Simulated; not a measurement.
# AgCd2Ce, a composed functional: a self-consistent calculation at fixed positions

Program: an electronic-structure code (development build), plane waves with its own PAW datasets. The cell is strained, with displaced atoms. It was generated, and needn't be a real material.

## Input

Lengths are in Å, energies in eV and positions fractional. Keys for the starting density, mixing and convergence are left out.

```yaml
crystal:
  lattice:
    - [-0.010671, 3.429382, 3.390953]
    - [3.182505, 0.007048, 3.373233]
    - [3.174381, 3.403538, 0.015173]
  atoms:
    - { symbol: Ag, position: [0.976539, 0.98354, 0.032535] }
    - { symbol: Cd, position: [0.240522, 0.2788, 0.242831] }
    - { symbol: Cd, position: [0.75264, 0.72282, 0.787282] }
    - { symbol: Ce, position: [0.525055, 0.483597, 0.494525] }
kpoints:
  mp_grid: { grid: [5, 5, 5], shift: [0.0, 0.0, 0.0] }
magnetization:
  spin_polarized: false
scf:
  occupations: { method: tetrahedron }
  lower_state_search: standard
hamiltonian:
  pseudopotentials: { kind: paw }
  xc: { exchange: r2scan, correlation: pbesol }
basis:
  ecutwfc: 500
```

## Result

- Free energy: -30765.3118 eV per cell, -7691.3279 eV per atom (its zero depends on the PAW datasets)
- Valence electrons: 71
- k-points at the start of the run: 63
- Spin: not polarised

Electrons near each atom are the smooth valence density's integral over a sphere (radii in Å: Ag 1.40, Cd 1.40, Ce 1.40). The spheres may overlap, only waves up to 11 Å⁻¹ are summed, and the values aren't ionic charges.

| Atom | Electrons |
|---|---|
| Ag 1 | 18.31 |
| Cd 2 | 19.14 |
| Cd 3 | 19.13 |
| Ce 4 | 9.63 |

Long-wave Fourier components of the smooth valence density, as its integral over the cell times exp(-iG·r), in electrons:

| h k l | d, Å | Re | Im |
|---|---|---|---|
| 1 0 0 | 3.853 | 9.33 | 3.22 |
| 1 1 1 | 3.836 | 8.16 | 0.82 |
| 0 1 0 | 3.827 | 2.79 | 0.88 |
| 0 0 1 | 3.814 | 12.2 | -3.61 |
| 1 0 1 | 3.413 | -9.38 | 0.63 |
| 1 1 0 | 3.374 | -10.0 | 2.61 |
| 0 1 1 | 3.184 | -9.83 | 2.15 |
| 2 1 1 | 2.411 | 35.5 | 0.25 |
| 0 1 -1 | 2.388 | 33.7 | 5.21 |
| 1 -1 0 | 2.335 | 33.9 | 0.36 |
| 1 1 2 | 2.321 | 33.6 | -5.25 |
| 1 0 -1 | 2.317 | 33.2 | 5.49 |
| 1 2 1 | 2.315 | 33.6 | -0.08 |
| 2 0 1 | 2.051 | 2.94 | 1.44 |

This state isn't known to be the ground state.
